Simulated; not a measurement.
# La2Ti2As2O2, r2SCAN +U: a self-consistent calculation at fixed positions

Program: an electronic-structure code (development build), plane waves with its own PAW datasets. The cell is a known structure type with other elements put in, at an estimated volume. It was generated, and needn't be a real material.

## Input

Lengths are in Å, energies in eV and positions fractional. Keys for the starting density, mixing and convergence are left out.

```yaml
crystal:
  lattice:
    - [4.084056, 0.0, 0.0]
    - [0.0, 4.084056, 0.0]
    - [0.0, 0.0, 8.846445]
  atoms:
    - { symbol: La, position: [0.25, 0.25, 0.14154], spin: 0.0 }
    - { symbol: La, position: [0.75, 0.75, 0.85846], spin: 0.0 }
    - { symbol: Ti, position: [0.75, 0.25, 0.5], spin: 1.0 }
    - { symbol: Ti, position: [0.25, 0.75, 0.5], spin: -1.0 }
    - { symbol: As, position: [0.25, 0.25, 0.6512], spin: 0.0 }
    - { symbol: As, position: [0.75, 0.75, 0.3488], spin: 0.0 }
    - { symbol: O, position: [0.75, 0.25, 0.0], spin: 0.0 }
    - { symbol: O, position: [0.25, 0.75, 0.0], spin: 0.0 }
kpoints:
  mp_grid: { grid: [5, 5, 2], shift: [0.5, 0.5, 0.0] }
magnetization:
  spin_polarized: true
  magnetic_field: -57.66
scf:
  occupations: { method: gaussian, width: 0.015 }
hamiltonian:
  pseudopotentials: { kind: paw }
  xc: r2scan
  hubbard:
    projectors: all-electron-ortho-atomic
    sites: [{ species: Ti, l: d, u: 2.12, j: 0.85 }]
basis:
  ecutwfc: 500
```

## Result

- Free energy: -28414.2397 eV per cell, -3551.7800 eV per atom (its zero depends on the PAW datasets)
- Energy extrapolated to zero smearing: -28414.2396 eV per cell
- Valence electrons: 88
- k-points at the start of the run: 26 (the crystal's symmetry wasn't imposed)
- Spin: collinear
- Total spin moment of the cell: about -0.1 μB

Electrons near each atom are the smooth valence density's integral over a sphere (radii in Å: La 1.40, Ti 1.40, As 1.40, O 0.95). The spheres may overlap, only waves up to 11 Å⁻¹ are summed, and the values aren't ionic charges. The spin moments are the program's own, from other spheres that don't overlap.

| Atom | Electrons | Spin moment, μB |
|---|---|---|
| La 1 | 8.23 | 0.00 |
| La 2 | 8.23 | 0.00 |
| Ti 3 | 11.25 | -0.02 |
| Ti 4 | 11.25 | -0.02 |
| As 5 | 14.58 | 0.00 |
| As 6 | 14.58 | 0.00 |
| O 7 | 5.73 | 0.00 |
| O 8 | 5.73 | 0.00 |

Long-wave Fourier components of the smooth valence density, as its integral over the cell times exp(-iG·r), in electrons:

| h k l | d, Å | Re | Im |
|---|---|---|---|
| 0 0 1 | 8.846 | -15.2 | 0.00 |
| 0 0 2 | 4.423 | 18.8 | 0.00 |
| 0 1 1 | 3.708 | 10.2 | 0.00 |
| 0 1 -1 | 3.708 | -10.2 | 0.00 |
| 1 0 1 | 3.708 | 10.2 | 0.00 |
| 1 0 -1 | 3.708 | -10.2 | 0.00 |
| 0 1 2 | 3.001 | -27.1 | 0.00 |
| 0 1 -2 | 3.001 | 27.1 | 0.00 |
| 1 0 2 | 3.001 | -27.1 | 0.00 |
| 1 0 -2 | 3.001 | 27.1 | 0.00 |
| 0 0 3 | 2.949 | 6.86 | 0.00 |
| 1 1 0 | 2.888 | -4.31 | 0.00 |
| 1 -1 0 | 2.888 | 4.30 | 0.00 |
| 1 1 1 | 2.745 | 1.89 | 0.00 |

This state isn't known to be the ground state.
